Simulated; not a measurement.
# Gd2Ge2Ti2, PBE: a self-consistent calculation at fixed positions

Program: an electronic-structure code (development build), plane waves with its own PAW datasets. The cell is strained, with displaced atoms. It was generated, and needn't be a real material.

## Input

Lengths are in Å, energies in eV and positions fractional. Keys for the starting density, mixing and convergence are left out.

```yaml
crystal:
  lattice:
    - [0.025324, 4.074203, -0.033608]
    - [4.190486, 0.025324, 0.04298]
    - [2.026328, 2.113553, -7.508589]
  atoms:
    - { symbol: Gd, position: [0.324377, 0.343344, 0.310429] }
    - { symbol: Gd, position: [0.67902, 0.701066, 0.649704] }
    - { symbol: Ge, position: [0.068858, 0.128891, 0.718742] }
    - { symbol: Ge, position: [0.824284, 0.832753, 0.30004] }
    - { symbol: Ti, position: [0.452802, 0.998119, 0.02287] }
    - { symbol: Ti, position: [0.975193, 0.505705, 0.043193] }
kpoints:
  mp_grid: { grid: [5, 5, 3], shift: [0.0, 0.5, 0.5] }
magnetization:
  spin_polarized: true
scf:
  occupations: { method: gaussian, width: 0.01 }
hamiltonian:
  pseudopotentials: { kind: paw }
  xc: pbe
basis:
  ecutwfc: 420
```

## Result

- Free energy: -32255.6245 eV per cell, -5375.9374 eV per atom (its zero depends on the PAW datasets)
- Energy extrapolated to zero smearing: -32255.6244 eV per cell
- Valence electrons: 88
- k-points at the start of the run: 38
- Spin: collinear
- Total spin moment of the cell: about 16.9 μB

Electrons near each atom are the smooth valence density's integral over a sphere (radii in Å: Gd 1.40, Ge 1.40, Ti 1.40). The spheres may overlap, only waves up to 11 Å⁻¹ are summed, and the values aren't ionic charges. The spin moments are the program's own, from other spheres that don't overlap.

| Atom | Electrons | Spin moment, μB |
|---|---|---|
| Gd 1 | 15.93 | 7.12 |
| Gd 2 | 15.84 | 6.97 |
| Ge 3 | 13.05 | -0.04 |
| Ge 4 | 13.28 | -0.05 |
| Ti 5 | 10.78 | 0.86 |
| Ti 6 | 10.88 | 0.80 |

Long-wave Fourier components of the smooth valence density, as its integral over the cell times exp(-iG·r), in electrons:

| h k l | d, Å | Re | Im |
|---|---|---|---|
| 0 0 1 | 7.511 | -0.80 | -6.07 |
| 0 1 0 | 4.058 | 2.24 | 3.61 |
| 0 1 1 | 4.013 | -0.65 | 2.66 |
| 1 0 1 | 3.949 | -3.97 | -1.02 |
| 1 0 0 | 3.915 | 4.16 | 4.17 |
| 0 0 2 | 3.756 | -16.2 | -7.89 |
| 0 1 -1 | 3.247 | 2.90 | -9.82 |
| 1 0 2 | 3.187 | 1.47 | -2.00 |
| 0 1 2 | 3.180 | 4.13 | 4.51 |
| 1 0 -1 | 3.134 | 5.67 | -9.62 |
| 1 1 1 | 2.939 | 23.6 | 6.81 |
| 1 -1 0 | 2.902 | 24.7 | 3.27 |
| 1 1 0 | 2.740 | -26.9 | -2.08 |
| 1 1 2 | 2.735 | -25.7 | -0.37 |

This state isn't known to be the ground state.
